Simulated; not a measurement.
# Pb2Ti2O6, r2SCAN +U: a self-consistent calculation at fixed positions

Program: an electronic-structure code (development build), plane waves with its own PAW datasets. The cell matches entry 2107521 of the Crystallography Open Database, at 1.010 times its volume per atom.

## Input

Lengths are in Å, energies in eV and positions fractional. Keys for the starting density, mixing and convergence are left out.

```yaml
crystal:
  lattice:
    - [3.91156951, 0.0, 0.0]
    - [0.0, 3.91156951, 0.0]
    - [0.0, 0.0, 8.32612963]
  atoms:
    - { symbol: Pb, position: [0.0, 0.0, 0.0] }
    - { symbol: Pb, position: [0.0, 0.0, 0.5] }
    - { symbol: Ti, position: [0.5, 0.5, 0.2691] }
    - { symbol: Ti, position: [0.5, 0.5, 0.7691] }
    - { symbol: O, position: [0.5, 0.5, 0.0565] }
    - { symbol: O, position: [0.5, 0.5, 0.5565] }
    - { symbol: O, position: [0.5, 0.0, 0.3075] }
    - { symbol: O, position: [0.5, 0.0, 0.8075] }
    - { symbol: O, position: [0.0, 0.5, 0.3075] }
    - { symbol: O, position: [0.0, 0.5, 0.8075] }
kpoints:
  mp_grid: { grid: [5, 5, 2], shift: [0.0, 0.0, 0.0] }
magnetization:
  spin_polarized: true
scf:
  occupations: { method: cold, width: 0.0126 }
hamiltonian:
  pseudopotentials: { kind: paw }
  xc: r2scan
  hubbard:
    projectors: all-electron-ortho-atomic
    sites: [{ species: Ti, l: d, u_eff: 2.64 }]
basis:
  ecutwfc: 500
```

## Result

- Free energy: -32267.3106 eV per cell, -3226.7311 eV per atom (its zero depends on the PAW datasets)
- Energy extrapolated to zero smearing: -32267.3106 eV per cell
- Valence electrons: 88
- k-points at the start of the run: 12
- Spin: collinear, with every site's spin moment under 0.01 μB

Electrons near each atom are the smooth valence density's integral over a sphere (radii in Å: Pb 1.40, Ti 1.40, O 0.95). The spheres may overlap, only waves up to 11 Å⁻¹ are summed, and the values aren't ionic charges.

| Atom | Electrons |
|---|---|
| Pb 1 | 11.81 |
| Pb 2 | 11.81 |
| Ti 3 | 11.89 |
| Ti 4 | 11.89 |
| O 5 | 5.74 |
| O 6 | 5.74 |
| O 7 | 5.76 |
| O 8 | 5.76 |
| O 9 | 5.76 |
| O 10 | 5.76 |

Long-wave Fourier components of the smooth valence density, as its integral over the cell times exp(-iG·r), in electrons:

| h k l | d, Å | Re | Im |
|---|---|---|---|
| 0 0 2 | 4.163 | -5.45 | 11.0 |
| 0 1 0 | 3.912 | -8.57 | 0.00 |
| 1 0 0 | 3.912 | -8.57 | 0.00 |
| 0 1 2 | 2.851 | 20.8 | 2.45 |
| 0 1 -2 | 2.851 | 20.8 | -2.45 |
| 1 0 2 | 2.851 | 20.8 | 2.45 |
| 1 0 -2 | 2.851 | 20.8 | -2.45 |
| 1 1 0 | 2.766 | 18.3 | 0.00 |
| 1 -1 0 | 2.766 | 18.3 | 0.00 |
| 1 1 2 | 2.304 | 16.4 | -11.9 |
| 1 1 -2 | 2.304 | 16.4 | 11.9 |
| 1 -1 2 | 2.304 | 16.4 | -11.9 |
| 1 -1 -2 | 2.304 | 16.4 | 11.9 |
| 0 0 4 | 2.082 | 20.6 | -23.9 |

This state isn't known to be the ground state.
